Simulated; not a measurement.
# As12Y2, r2SCAN: a self-consistent calculation at fixed positions

Program: an electronic-structure code (development build), plane waves with its own PAW datasets. The cell is a known structure type with other elements put in, at an estimated volume. It was generated, and needn't be a real material.

## Input

Lengths are in Å, energies in eV and positions fractional. Keys for the starting density, mixing and convergence are left out.

```yaml
crystal:
  lattice:
    - [6.190813, 0.0, 0.0]
    - [0.0, 6.190813, 0.0]
    - [0.0, 0.0, 7.858491]
  atoms:
    - { symbol: As, position: [0.0, 0.0, 0.161] }
    - { symbol: As, position: [0.0, 0.0, 0.839] }
    - { symbol: As, position: [0.5, 0.5, 0.839] }
    - { symbol: As, position: [0.5, 0.5, 0.161] }
    - { symbol: As, position: [0.6859, 0.1859, 0.348] }
    - { symbol: As, position: [0.8141, 0.6859, 0.348] }
    - { symbol: As, position: [0.3141, 0.8141, 0.348] }
    - { symbol: As, position: [0.1859, 0.3141, 0.348] }
    - { symbol: As, position: [0.6859, 0.8141, 0.652] }
    - { symbol: As, position: [0.8141, 0.3141, 0.652] }
    - { symbol: As, position: [0.3141, 0.1859, 0.652] }
    - { symbol: As, position: [0.1859, 0.6859, 0.652] }
    - { symbol: "Y", position: [0.0, 0.5, 0.0] }
    - { symbol: "Y", position: [0.5, 0.0, 0.0] }
kpoints:
  mp_grid: { grid: [3, 3, 3], shift: [0.0, 0.0, 0.0] }
magnetization:
  spin_polarized: false
scf:
  occupations: { method: fermi_dirac }
  lower_state_search: "off"
hamiltonian:
  pseudopotentials: { kind: paw }
  xc: r2scan
basis:
  ecutwfc: 500
```

## Result

- Free energy: -66091.1411 eV per cell, -4720.7958 eV per atom (its zero depends on the PAW datasets)
- Energy extrapolated to zero smearing: -66090.9909 eV per cell
- Valence electrons: 202
- k-points at the start of the run: 6
- Spin: not polarised

Electrons near each atom are the smooth valence density's integral over a sphere (radii in Å: As 1.40, Y 1.40). The spheres may overlap, only waves up to 11 Å⁻¹ are summed, and the values aren't ionic charges.

| Atom | Electrons |
|---|---|
| As 1 | 14.10 |
| As 2 | 14.10 |
| As 3 | 14.10 |
| As 4 | 14.10 |
| As 5 | 13.88 |
| As 6 | 13.88 |
| As 7 | 13.88 |
| As 8 | 13.88 |
| As 9 | 13.88 |
| As 10 | 13.88 |
| As 11 | 13.88 |
| As 12 | 13.88 |
| Y 13 | 8.72 |
| Y 14 | 8.72 |

Long-wave Fourier components of the smooth valence density, as its integral over the cell times exp(-iG·r), in electrons:

| h k l | d, Å | Re | Im |
|---|---|---|---|
| 0 0 1 | 7.859 | -16.0 | 0.00 |
| 1 1 0 | 4.378 | 19.1 | 0.00 |
| 1 -1 0 | 4.378 | 19.1 | 0.00 |
| 0 0 2 | 3.929 | -38.0 | 0.00 |
| 1 1 1 | 3.824 | 19.5 | 0.00 |
| 1 1 -1 | 3.824 | 19.5 | 0.00 |
| 1 -1 1 | 3.824 | 19.5 | 0.00 |
| 1 -1 -1 | 3.824 | 19.5 | 0.00 |
| 0 2 0 | 3.095 | -4.81 | 0.00 |
| 2 0 0 | 3.095 | -4.81 | 0.00 |
| 1 1 2 | 2.924 | -23.0 | 0.00 |
| 1 1 -2 | 2.924 | -23.0 | 0.00 |
| 1 -1 2 | 2.924 | -23.0 | 0.00 |
| 1 -1 -2 | 2.924 | -23.0 | 0.00 |

This state isn't known to be the ground state.
